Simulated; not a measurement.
# Al2Au2La2, PBEsol with spin-orbit coupling: a self-consistent calculation at fixed positions

Program: an electronic-structure code (development build), plane waves with its own PAW datasets. The cell is a known structure type with other elements put in, at an estimated volume. It was generated, and needn't be a real material.

## Input

Lengths are in Å, energies in eV and positions fractional. Keys for the starting density, mixing and convergence are left out.

```yaml
crystal:
  lattice:
    - [2.221026, 3.846929, 0.0]
    - [-2.221026, 3.846929, 0.0]
    - [0.0, 0.0, 8.40135]
  atoms:
    - { symbol: Al, position: [0.3333, 0.3334, 0.75] }
    - { symbol: Al, position: [0.6666, 0.6667, 0.25] }
    - { symbol: Au, position: [0.0, 0.0, 0.0] }
    - { symbol: Au, position: [0.0, 0.0, 0.5] }
    - { symbol: La, position: [0.3333, 0.3334, 0.25] }
    - { symbol: La, position: [0.6666, 0.6667, 0.75] }
kpoints:
  mp_grid: { grid: [5, 5, 2], shift: [0.0, 0.0, 0.5] }
magnetization:
  noncollinear: true
  spin_orbit: true
scf:
  occupations: { method: fermi_dirac }
hamiltonian:
  pseudopotentials: { kind: paw_fr }
  xc: pbesol
basis:
  ecutwfc: 420
```

## Result

- Free energy: -39466.9408 eV per cell, -6577.8235 eV per atom (its zero depends on the PAW datasets)
- Energy extrapolated to zero smearing: -39466.8907 eV per cell
- Valence electrons: 66
- k-points at the start of the run: 9
- Spin: spinor wavefunctions, with every site's spin moment under 0.01 μB

Electrons near each atom are the smooth valence density's integral over a sphere (radii in Å: Al 1.40, Au 1.40, La 1.40). The spheres may overlap, only waves up to 11 Å⁻¹ are summed, and the values aren't ionic charges.

| Atom | Electrons |
|---|---|
| Al 1 | 2.33 |
| Al 2 | 2.33 |
| Au 3 | 17.74 |
| Au 4 | 17.74 |
| La 5 | 8.48 |
| La 6 | 8.48 |

Long-wave Fourier components of the smooth valence density, as the integral over the cell of the density times exp(-iG·r), in electrons:

| h k l | d, Å | Re | Im |
|---|---|---|---|
| 0 0 2 | 4.201 | 14.0 | 0.00 |
| 0 1 0 | 3.847 | 21.3 | 0.00 |
| 1 0 0 | 3.847 | 21.3 | 0.00 |
| 1 1 0 | 3.847 | 21.4 | 0.00 |
| 0 1 1 | 3.498 | -7.18 | 0.00 |
| 0 1 -1 | 3.498 | 7.18 | 0.00 |
| 1 0 1 | 3.498 | -7.18 | 0.00 |
| 1 0 -1 | 3.498 | 7.18 | 0.00 |
| 1 1 1 | 3.498 | 7.18 | 0.00 |
| 1 1 -1 | 3.498 | -7.18 | 0.00 |
| 0 1 2 | 2.837 | 26.1 | 0.00 |
| 0 1 -2 | 2.837 | 26.1 | 0.00 |
| 1 0 2 | 2.837 | 26.1 | 0.00 |
| 1 0 -2 | 2.837 | 26.1 | 0.00 |

This state isn't known to be the ground state.
